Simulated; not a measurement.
# Cl8B8, a composed functional: a self-consistent calculation at fixed positions

Program: an electronic-structure code (development build), plane waves with its own PAW datasets. The cell is a slab in vacuum. It was generated, and needn't be a real material.

## Input

Lengths are in Å, energies in eV and positions fractional. Keys for the starting density, mixing and convergence are left out.

```yaml
crystal:
  lattice:
    - [5.575012, 0.0, 0.0]
    - [0.06085, 7.987834, 0.0]
    - [0.0, 0.0, 24.366748]
  atoms:
    - { symbol: Cl, position: [0.184302, 0.716561, 0.48521903] }
    - { symbol: Cl, position: [0.678556, 0.511339, 0.55443479] }
    - { symbol: Cl, position: [0.201963, 0.27357, 0.47858829] }
    - { symbol: Cl, position: [0.682175, 0.495997, 0.4081333] }
    - { symbol: Cl, position: [0.27736, 0.755622, 0.65116396] }
    - { symbol: Cl, position: [0.771796, 0.99501, 0.38985271] }
    - { symbol: Cl, position: [0.276228, 0.192486, 0.65055522] }
    - { symbol: Cl, position: [0.79099, 0.982783, 0.57075858] }
    - { symbol: B, position: [0.367018, 0.880794, 0.48021702] }
    - { symbol: B, position: [0.865867, 0.485782, 0.61685189] }
    - { symbol: B, position: [0.38739, 0.09334, 0.48470281] }
    - { symbol: B, position: [0.915118, 0.497631, 0.34883605] }
    - { symbol: B, position: [0.112064, 0.60433, 0.64654211] }
    - { symbol: B, position: [0.61489, 0.985198, 0.44606355] }
    - { symbol: B, position: [0.087605, 0.383745, 0.6510901] }
    - { symbol: B, position: [0.609292, 0.987959, 0.51680541] }
kpoints:
  mp_grid: { grid: [3, 3, 1], shift: [0.0, 0.0, 0.0] }
magnetization:
  spin_polarized: false
scf:
  occupations: { method: fermi_dirac }
  lower_state_search: "off"
hamiltonian:
  pseudopotentials: { kind: paw }
  xc: { exchange: r2scan, correlation: pbe }
efield:
  axis: 3
  dipole_correction: true
basis:
  ecutwfc: 500
```

## Result

- Free energy: -9920.4159 eV per cell, -620.0260 eV per atom (its zero depends on the PAW datasets)
- Energy extrapolated to zero smearing: -9920.3246 eV per cell
- Valence electrons: 80
- k-points at the start of the run: 5
- Spin: not polarised

Electrons near each atom are the smooth valence density's integral over a sphere (radii in Å: Cl 1.28, B 1.15). The spheres may overlap, only waves up to 11 Å⁻¹ are summed, and the values aren't ionic charges.

| Atom | Electrons |
|---|---|
| Cl 1 | 6.43 |
| Cl 2 | 6.26 |
| Cl 3 | 6.35 |
| Cl 4 | 6.22 |
| Cl 5 | 6.55 |
| Cl 6 | 6.47 |
| Cl 7 | 6.27 |
| Cl 8 | 6.44 |
| B 9 | 3.38 |
| B 10 | 2.87 |
| B 11 | 3.34 |
| B 12 | 2.10 |
| B 13 | 3.54 |
| B 14 | 3.50 |
| B 15 | 2.93 |
| B 16 | 3.52 |

Long-wave Fourier components of the smooth valence density, as the integral over the cell of the density times exp(-iG·r), in electrons:

| h k l | d, Å | Re | Im |
|---|---|---|---|
| 0 0 1 | 24.367 | -64.8 | 9.79 |
| 0 0 2 | 12.183 | 30.5 | -9.61 |
| 0 0 3 | 8.122 | -0.47 | -0.64 |
| 0 1 0 | 7.988 | 0.31 | 1.68 |
| 0 1 1 | 7.590 | -2.32 | -3.23 |
| 0 1 -1 | 7.590 | -1.35 | 0.01 |
| 0 1 2 | 6.680 | 5.81 | 3.96 |
| 0 1 -2 | 6.680 | 3.94 | -1.16 |
| 0 0 4 | 6.092 | -9.34 | 11.4 |
| 0 1 3 | 5.695 | -7.69 | -3.36 |
| 0 1 -3 | 5.695 | -5.16 | 1.28 |
| 1 0 0 | 5.575 | -0.26 | -0.52 |
| 1 0 1 | 5.434 | 13.8 | 0.38 |
| 1 0 -1 | 5.434 | -10.1 | -3.20 |

This state isn't known to be the ground state.
